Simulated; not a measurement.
# TbO2, r2SCAN +U with spin-orbit coupling: a self-consistent calculation at fixed positions

Program: an electronic-structure code (development build), plane waves with its own PAW datasets. The cell is a known structure type with other elements put in, at an estimated volume. It was generated, and needn't be a real material.

## Input

Lengths are in Å, energies in eV and positions fractional. Keys for the starting density, mixing and convergence are left out.

```yaml
crystal:
  lattice:
    - [0.0, 2.62843943, 2.62843943]
    - [2.62843943, 0.0, 2.62843943]
    - [2.62843943, 2.62843943, 0.0]
  atoms:
    - { symbol: Tb, position: [0.0, 0.0, 0.0] }
    - { symbol: O, position: [0.25, 0.25, 0.25] }
    - { symbol: O, position: [0.75, 0.75, 0.75] }
kpoints:
  mp_grid: { grid: [6, 6, 6], shift: [0.0, 0.0, 0.0] }
magnetization:
  noncollinear: true
  spin_orbit: true
scf:
  occupations: { method: gaussian, width: 0.059 }
hamiltonian:
  pseudopotentials: { kind: paw_fr }
  xc: r2scan
  hubbard:
    projectors: all-electron-ortho-atomic
    sites: [{ species: Tb, l: f, u_eff: 5.8 }]
basis:
  ecutwfc: 500
```

## Result

- Free energy: -11071.4119 eV per cell, -3690.4706 eV per atom (its zero depends on the PAW datasets)
- Energy extrapolated to zero smearing: -11071.4076 eV per cell
- Valence electrons: 31
- k-points at the start of the run: 112 (the crystal's symmetry wasn't imposed)
- Spin: spinor wavefunctions, with every site's spin moment under 0.01 μB

Electrons near each atom are the smooth valence density's integral over a sphere (radii in Å: Tb 1.40, O 0.95). The spheres may overlap, only waves up to 11 Å⁻¹ are summed, and the values aren't ionic charges.

| Atom | Electrons |
|---|---|
| Tb 1 | 17.03 |
| O 2 | 5.69 |
| O 3 | 5.69 |

Eigenvalues of the Hubbard occupation matrices (spin and orbital together):

- Tb 1 4f: 0.01 0.01 0.01 0.01 0.03 0.03 0.98 0.98 0.99 0.99 1.00 1.00 1.00 1.00

Long-wave Fourier components of the smooth valence density, as its integral over the cell times exp(-iG·r), in electrons:

| h k l | d, Å | Re | Im |
|---|---|---|---|
| 0 0 1 | 3.035 | 11.7 | 0.00 |
| 0 1 0 | 3.035 | 11.7 | 0.00 |
| 1 0 0 | 3.035 | 11.7 | 0.00 |
| 1 1 1 | 3.035 | 11.7 | 0.00 |
| 0 1 1 | 2.628 | 2.11 | 0.00 |
| 1 0 1 | 2.628 | 2.07 | 0.00 |
| 1 1 0 | 2.628 | 2.11 | 0.00 |
| 0 1 -1 | 1.859 | 12.3 | 0.00 |
| 1 0 -1 | 1.859 | 12.2 | 0.00 |
| 1 1 2 | 1.859 | 12.3 | 0.00 |
| 1 2 1 | 1.859 | 12.2 | 0.00 |
| 1 -1 0 | 1.859 | 12.3 | 0.00 |
| 2 1 1 | 1.859 | 12.3 | 0.00 |
| 0 1 2 | 1.585 | 5.14 | 0.00 |

A later search on this cell and these settings reached a state 2113 meV per atom lower, so the state above isn't the ground state. An open f shell has many self-consistent states, and a run often ends in a higher one.
